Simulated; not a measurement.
# Li2Hg2, a composed functional: a self-consistent calculation at fixed positions

Program: an electronic-structure code (development build), plane waves with its own PAW datasets. The cell is a known structure type with other elements put in, at an estimated volume, with no exact symmetry. It was generated, and needn't be a real material.

## Input

Lengths are in Å, energies in eV and positions fractional. Keys for the starting density, mixing and convergence are left out.

```yaml
crystal:
  lattice:
    - [3.21373048, -0.08193943, -3.316319]
    - [0.03324828, 3.32315047, 0.11518771]
    - [3.23052438, 0.14843599, 3.33311391]
  atoms:
    - { symbol: Li, position: [0.014691, 0.03982, 0.012452] }
    - { symbol: Li, position: [0.521159, 0.982218, 0.525094] }
    - { symbol: Hg, position: [0.004771, 0.507232, 0.474823] }
    - { symbol: Hg, position: [0.487619, 0.422962, 0.963548] }
kpoints:
  mp_grid: { grid: [2, 3, 2], shift: [0, 0, 0] }
magnetization:
  spin_polarized: false
scf:
  occupations: { method: fermi_dirac, width: 0.0328 }
hamiltonian:
  pseudopotentials: { kind: paw }
  xc: { exchange: pbe, correlation: pbe, exx: { coeff: 0.178 } }
basis:
  ecutwfc: 420
```

## Result

The hybrid ran on the mesh above. Its free energy and density were then corrected to a 4×5×4 mesh, by adding the change that a PBE run showed between the two meshes.

- Free energy: -28038.0865 eV per cell, -7009.5216 eV per atom (its zero depends on the PAW datasets)
- Valence electrons: 46
- k-points at the start of the run: 8
- Spin: not polarised

Electrons near each atom are the smooth valence density's integral over a sphere (radii in Å: Li 1.40, Hg 1.40). The spheres may overlap, only waves up to 11 Å⁻¹ are summed, and the values aren't ionic charges.

| Atom | Electrons |
|---|---|
| Li 1 | 2.87 |
| Li 2 | 2.83 |
| Hg 3 | 18.60 |
| Hg 4 | 18.62 |

Long-wave Fourier components of the smooth valence density, as its integral over the cell times exp(-iG·r), in electrons:

| h k l | d, Å | Re | Im |
|---|---|---|---|
| 0 0 1 | 4.633 | -0.19 | 1.31 |
| 1 0 0 | 4.614 | 0.06 | -1.65 |
| 1 0 -1 | 3.319 | -22.7 | 4.60 |
| 0 1 0 | 3.317 | -21.6 | -5.96 |
| 1 0 1 | 3.222 | -22.0 | -6.62 |
| 0 1 1 | 2.780 | 2.70 | -6.83 |
| 1 -1 0 | 2.737 | -0.91 | -4.04 |
| 1 1 0 | 2.651 | -1.80 | 6.24 |
| 0 1 -1 | 2.620 | 0.17 | -5.77 |
| 1 -1 -1 | 2.432 | 21.3 | -7.21 |
| 1 1 1 | 2.334 | 19.4 | 6.72 |
| 0 0 2 | 2.316 | 20.7 | 6.46 |
| 2 0 0 | 2.307 | 21.9 | 0.20 |
| 1 -1 1 | 2.288 | 21.5 | -0.53 |

This state isn't known to be the ground state.
